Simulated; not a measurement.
# Rh2Se4, r2SCAN with spin-orbit coupling: a self-consistent calculation at fixed positions

Program: an electronic-structure code (development build), plane waves with its own PAW datasets. The cell is a known structure type with other elements put in, then strained and with its atoms displaced. It was generated, and needn't be a real material.

## Input

Lengths are in Å, energies in eV and positions fractional. Keys for the starting density, mixing and convergence are left out.

```yaml
crystal:
  lattice:
    - [5.068958, 0.000424, 2.2e-05]
    - [0.000513, 6.140702, -0.003785]
    - [1.6e-05, -0.002371, 3.843784]
  atoms:
    - { symbol: Rh, position: [0.98718, 0.00038, 0.026876] }
    - { symbol: Rh, position: [0.512275, 0.508173, 0.498107] }
    - { symbol: Se, position: [0.203208, 0.367217, 0.028184] }
    - { symbol: Se, position: [0.769714, 0.635473, 0.027315] }
    - { symbol: Se, position: [0.714388, 0.135928, 0.502756] }
    - { symbol: Se, position: [0.265067, 0.864923, 0.49768] }
kpoints:
  mp_grid: { grid: [4, 3, 5], shift: [0.5, 0.0, 0.0] }
magnetization:
  noncollinear: true
  spin_orbit: true
scf:
  occupations: { method: fermi_dirac }
hamiltonian:
  pseudopotentials: { kind: paw_fr }
  xc: r2scan
basis:
  ecutwfc: 500
```

## Result

- Free energy: -34718.6913 eV per cell, -5786.4485 eV per atom (its zero depends on the PAW datasets)
- Energy extrapolated to zero smearing: -34718.6223 eV per cell
- Valence electrons: 98
- k-points at the start of the run: 30
- Spin: spinor wavefunctions, with every site's spin moment under 0.01 μB

Electrons near each atom are the smooth valence density's integral over a sphere (radii in Å: Rh 1.40, Se 1.40). The spheres may overlap, only waves up to 11 Å⁻¹ are summed, and the values aren't ionic charges.

| Atom | Electrons |
|---|---|
| Rh 1 | 16.40 |
| Rh 2 | 16.37 |
| Se 3 | 14.97 |
| Se 4 | 15.10 |
| Se 5 | 15.04 |
| Se 6 | 15.03 |

Long-wave Fourier components of the smooth valence density, as its integral over the cell times exp(-iG·r), in electrons:

| h k l | d, Å | Re | Im |
|---|---|---|---|
| 0 1 0 | 6.141 | -0.16 | 0.84 |
| 1 0 0 | 5.069 | 1.32 | 2.43 |
| 1 1 0 | 3.909 | 19.6 | -1.31 |
| 1 -1 0 | 3.909 | 19.1 | 0.69 |
| 0 0 1 | 3.844 | -0.58 | -6.53 |
| 0 1 -1 | 3.260 | -7.52 | -1.31 |
| 0 1 1 | 3.256 | -7.02 | 0.42 |
| 0 2 0 | 3.070 | 16.4 | -1.10 |
| 1 0 1 | 3.063 | 29.3 | -1.87 |
| 1 0 -1 | 3.063 | 29.6 | 3.14 |
| 1 1 -1 | 2.742 | -30.0 | -1.34 |
| 1 -1 1 | 2.742 | 29.1 | -0.59 |
| 1 1 1 | 2.740 | -30.7 | 1.16 |
| 1 -1 -1 | 2.740 | 28.6 | 7.24 |

This state isn't known to be the ground state.
